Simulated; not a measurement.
# Ge2LaRh2, r2SCANh: a self-consistent calculation at fixed positions

Program: an electronic-structure code (development build), plane waves with its own PAW datasets. The cell is a known structure type with other elements put in, then strained and with its atoms displaced. It was generated, and needn't be a real material.

## Input

Lengths are in Å, energies in eV and positions fractional. Keys for the starting density, mixing and convergence are left out.

```yaml
crystal:
  lattice:
    - [0.016698, 4.258705, -0.00295]
    - [4.179016, 0.016698, 0.10175]
    - [1.969781, 2.141414, -5.27844]
  atoms:
    - { symbol: Ge, position: [0.372248, 0.431661, 0.218444] }
    - { symbol: Ge, position: [0.648976, 0.661207, 0.718858] }
    - { symbol: La, position: [0.984716, 0.957605, 0.047003] }
    - { symbol: Rh, position: [0.734621, 0.222573, 0.474525] }
    - { symbol: Rh, position: [0.269223, 0.772345, 0.527486] }
kpoints:
  mp_grid: { grid: [3, 3, 2], shift: [0, 0, 0] }
magnetization:
  spin_polarized: false
scf:
  occupations: { method: fermi_dirac }
hamiltonian:
  pseudopotentials: { kind: paw }
  xc: r2scanh
basis:
  ecutwfc: 500
```

## Result

The hybrid ran on the mesh above. Its free energy and density were then corrected to a 5×5×4 mesh, by adding the change that an r2SCAN run showed between the two meshes.

- Free energy: -27702.6025 eV per cell, -5540.5205 eV per atom (its zero depends on the PAW datasets)
- Valence electrons: 73
- k-points at the start of the run: 10
- Spin: not polarised

Electrons near each atom are the smooth valence density's integral over a sphere (radii in Å: Ge 1.40, La 1.40, Rh 1.40). The spheres may overlap, only waves up to 11 Å⁻¹ are summed, and the values aren't ionic charges.

| Atom | Electrons |
|---|---|
| Ge 1 | 13.21 |
| Ge 2 | 13.50 |
| La 3 | 8.22 |
| Rh 4 | 16.49 |
| Rh 5 | 16.50 |

Long-wave Fourier components of the smooth valence density, as its integral over the cell times exp(-iG·r), in electrons:

| h k l | d, Å | Re | Im |
|---|---|---|---|
| 0 0 1 | 5.323 | -21.4 | -2.06 |
| 1 0 1 | 3.956 | -3.99 | -3.49 |
| 0 1 0 | 3.953 | -6.27 | 6.41 |
| 1 0 0 | 3.952 | -11.2 | 1.52 |
| 0 1 1 | 3.825 | -16.9 | 1.16 |
| 1 1 1 | 2.993 | 3.49 | -2.82 |
| 1 -1 0 | 2.970 | 1.02 | 4.27 |
| 0 1 -1 | 2.771 | 13.8 | -3.87 |
| 1 0 2 | 2.728 | 5.55 | 2.43 |
| 1 0 -1 | 2.724 | 15.3 | -2.37 |
| 0 0 2 | 2.662 | 3.93 | -8.96 |
| 1 1 0 | 2.647 | 21.0 | 1.30 |
| 0 1 2 | 2.642 | 25.2 | 0.45 |
| 1 -1 1 | 2.634 | 24.0 | -0.96 |

This state isn't known to be the ground state.
